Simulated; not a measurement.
# Ti2O4, a composed functional: a self-consistent calculation at fixed positions

Program: an electronic-structure code (development build), plane waves with its own PAW datasets. The cell is strained, with displaced atoms. It was generated, and needn't be a real material.

## Input

Lengths are in Å, energies in eV and positions fractional. Keys for the starting density, mixing and convergence are left out.

```yaml
crystal:
  lattice:
    - [-1.89297521, 1.88195603, 4.71046761]
    - [1.85531302, -1.86334297, 4.68809953]
    - [1.83342365, 1.80379141, -4.70306936]
  atoms:
    - { symbol: Ti, position: [0.99893778, 0.00564512, 0.00715381] }
    - { symbol: Ti, position: [0.75383644, 0.24899081, 0.50210526] }
    - { symbol: O, position: [0.17378006, 0.17113659, 0.99073793] }
    - { symbol: O, position: [0.93071193, 0.42153114, 0.49640571] }
    - { symbol: O, position: [0.57029982, 0.07049222, 0.49750313] }
    - { symbol: O, position: [0.82422255, 0.81881518, 0.99650586] }
kpoints:
  mp_grid: { grid: [5, 5, 7], shift: [0.5, 0.0, 0.0] }
magnetization:
  spin_polarized: false
scf:
  occupations: { method: fermi_dirac }
  lower_state_search: "off"
hamiltonian:
  pseudopotentials: { kind: paw }
  xc: { exchange: { b88: 0.12, slater: 0.88 }, correlation: pbe }
basis:
  ecutwfc: 420
```

## Result

- Free energy: -7076.9831 eV per cell, -1179.4972 eV per atom (its zero depends on the PAW datasets)
- Energy extrapolated to zero smearing: -7076.9831 eV per cell
- Valence electrons: 48
- k-points at the start of the run: 88
- Spin: not polarised

Electrons near each atom are the smooth valence density's integral over a sphere (radii in Å: Ti 1.40, O 0.95). The spheres may overlap, only waves up to 11 Å⁻¹ are summed, and the values aren't ionic charges.

| Atom | Electrons |
|---|---|
| Ti 1 | 13.58 |
| Ti 2 | 13.45 |
| O 3 | 5.90 |
| O 4 | 5.92 |
| O 5 | 5.90 |
| O 6 | 5.93 |

Long-wave Fourier components of the smooth valence density, as its integral over the cell times exp(-iG·r), in electrons:

| h k l | d, Å | Re | Im |
|---|---|---|---|
| 1 1 -1 | 4.699 | 0.14 | 0.22 |
| 1 0 -1 | 3.442 | 12.0 | -11.7 |
| 1 0 0 | 3.435 | 12.5 | 12.1 |
| 0 1 -1 | 3.426 | 11.9 | 12.2 |
| 0 1 0 | 3.423 | 12.4 | -12.4 |
| 1 -1 0 | 2.649 | 0.00 | 0.50 |
| 0 0 1 | 2.565 | -0.01 | -0.03 |
| 2 1 -2 | 2.397 | -1.57 | -0.78 |
| 2 1 -1 | 2.391 | -1.70 | 1.56 |
| 1 2 -2 | 2.382 | -1.46 | 1.73 |
| 1 2 -1 | 2.378 | -1.30 | -1.81 |
| 2 2 -2 | 2.350 | 7.75 | 0.13 |
| 2 0 -1 | 2.316 | 2.42 | 0.38 |
| 0 2 -1 | 2.300 | 2.65 | -0.24 |

This state isn't known to be the ground state.
